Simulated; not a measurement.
# W3Al6S, PBE0: a self-consistent calculation at fixed positions

Program: an electronic-structure code (development build), plane waves with its own PAW datasets. The cell is a crystal's, with a point defect. It was generated, and needn't be a real material.

## Input

Lengths are in Å, energies in eV and positions fractional. Keys for the starting density, mixing and convergence are left out.

```yaml
crystal:
  lattice:
    - [4.837792, -0.069478, -0.033897]
    - [-2.479066, 4.427956, -0.090761]
    - [-0.047217, -0.173245, 7.033442]
  atoms:
    - { symbol: W, position: [0.506562, 0.50838, 0.164335] }
    - { symbol: W, position: [0.998891, 0.506836, 0.837882] }
    - { symbol: W, position: [0.509549, 0.005457, 0.507031] }
    - { symbol: Al, position: [0.83764, 0.157523, 0.169722] }
    - { symbol: Al, position: [0.674227, 0.835177, 0.828992] }
    - { symbol: Al, position: [0.826895, 0.670737, 0.496724] }
    - { symbol: Al, position: [0.147369, 0.837695, 0.1667] }
    - { symbol: Al, position: [0.336483, 0.181391, 0.825982] }
    - { symbol: Al, position: [0.172508, 0.342809, 0.504996] }
    - { symbol: S, position: [0.977176, 0.009069, 0.346962] }
kpoints:
  mp_grid: { grid: [3, 3, 2], shift: [0, 0, 0] }
magnetization:
  spin_polarized: false
scf:
  occupations: { method: gaussian, width: 0.0446 }
hamiltonian:
  pseudopotentials: { kind: paw }
  xc: pbe0
basis:
  ecutwfc: 420
```

## Result

The hybrid ran on the mesh above. Its free energy and density were then corrected to a 4×4×3 mesh, by adding the change that a PBE run showed between the two meshes.

- Free energy: -35269.3919 eV per cell, -3526.9392 eV per atom (its zero depends on the PAW datasets)
- Valence electrons: 66
- k-points at the start of the run: 10
- Spin: not polarised

Electrons near each atom are the smooth valence density's integral over a sphere (radii in Å: W 1.40, Al 1.40, S 1.32). The spheres may overlap, only waves up to 11 Å⁻¹ are summed, and the values aren't ionic charges.

| Atom | Electrons |
|---|---|
| W 1 | 12.40 |
| W 2 | 12.29 |
| W 3 | 12.43 |
| Al 4 | 3.27 |
| Al 5 | 2.30 |
| Al 6 | 3.12 |
| Al 7 | 2.97 |
| Al 8 | 2.32 |
| Al 9 | 3.26 |
| S 10 | 6.87 |

Long-wave Fourier components of the smooth valence density, as its integral over the cell times exp(-iG·r), in electrons:

| h k l | d, Å | Re | Im |
|---|---|---|---|
| 0 0 1 | 7.027 | -2.58 | -3.56 |
| 0 1 0 | 4.388 | -4.80 | 0.40 |
| 1 -1 0 | 4.288 | -4.29 | 0.72 |
| 1 0 0 | 4.185 | -4.61 | 1.74 |
| 0 1 -1 | 3.807 | -18.7 | 3.45 |
| 1 -1 1 | 3.678 | 6.94 | -17.7 |
| 1 0 -1 | 3.655 | 5.52 | -10.8 |
| 1 -1 -1 | 3.642 | 5.01 | 15.8 |
| 0 1 1 | 3.642 | -18.0 | -1.60 |
| 1 0 1 | 3.540 | 6.80 | 9.51 |
| 0 0 2 | 3.513 | -0.66 | 2.32 |
| 0 1 -2 | 2.811 | 11.1 | -1.84 |
| 1 0 -2 | 2.740 | -6.72 | -13.5 |
| 1 -1 2 | 2.732 | -7.12 | -8.22 |

This state isn't known to be the ground state.
